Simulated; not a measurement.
# Lu2Br2O2, PBE: a self-consistent calculation at fixed positions

Program: an electronic-structure code (development build), plane waves with its own PAW datasets. The cell is strained, with displaced atoms. It was generated, and needn't be a real material.

## Input

Lengths are in Å, energies in eV and positions fractional. Keys for the starting density, mixing and convergence are left out.

```yaml
crystal:
  lattice:
    - [3.7798, -0.04156, 0.06345]
    - [-0.04156, 3.910699, 0.04873]
    - [0.140802, 0.108137, 8.591845]
  atoms:
    - { symbol: Lu, position: [0.745086, 0.757433, 0.369829] }
    - { symbol: Lu, position: [0.251335, 0.25029, 0.63009] }
    - { symbol: Br, position: [0.259343, 0.254063, 0.169293] }
    - { symbol: Br, position: [0.754508, 0.736136, 0.824632] }
    - { symbol: O, position: [0.737699, 0.253441, 0.497921] }
    - { symbol: O, position: [0.250752, 0.75226, 0.504056] }
kpoints:
  mp_grid: { grid: [5, 5, 2], shift: [0.5, 0.5, 0.5] }
magnetization:
  spin_polarized: false
scf:
  occupations: { method: fermi_dirac }
  lower_state_search: "off"
hamiltonian:
  pseudopotentials: { kind: paw }
  xc: pbe
basis:
  ecutwfc: 420
```

## Result

- Free energy: -36177.9013 eV per cell, -6029.6502 eV per atom (its zero depends on the PAW datasets)
- Energy extrapolated to zero smearing: -36177.9013 eV per cell
- Valence electrons: 76
- k-points at the start of the run: 25
- Spin: not polarised

Electrons near each atom are the smooth valence density's integral over a sphere (radii in Å: Lu 1.40, Br 1.40, O 0.95). The spheres may overlap, only waves up to 11 Å⁻¹ are summed, and the values aren't ionic charges.

| Atom | Electrons |
|---|---|
| Lu 1 | 22.94 |
| Lu 2 | 22.97 |
| Br 3 | 6.08 |
| Br 4 | 6.09 |
| O 5 | 5.77 |
| O 6 | 5.77 |

Long-wave Fourier components of the smooth valence density, as its integral over the cell times exp(-iG·r), in electrons:

| h k l | d, Å | Re | Im |
|---|---|---|---|
| 0 0 1 | 8.586 | -37.9 | 0.18 |
| 0 0 2 | 4.293 | 3.08 | -0.34 |
| 0 1 0 | 3.909 | 0.36 | -0.04 |
| 1 0 0 | 3.778 | -1.29 | -0.02 |
| 0 1 1 | 3.592 | 19.7 | -0.99 |
| 0 1 -1 | 3.524 | -21.0 | 0.77 |
| 1 0 1 | 3.501 | 21.6 | 0.51 |
| 1 0 -1 | 3.416 | -19.8 | -0.68 |
| 0 1 2 | 2.928 | -37.9 | 0.50 |
| 1 0 2 | 2.884 | -38.6 | -0.39 |
| 0 0 3 | 2.862 | 12.0 | -0.11 |
| 0 1 -2 | 2.854 | 37.4 | -0.85 |
| 1 0 -2 | 2.790 | 37.0 | 0.02 |
| 1 -1 0 | 2.747 | 28.6 | 0.34 |

This state isn't known to be the ground state.
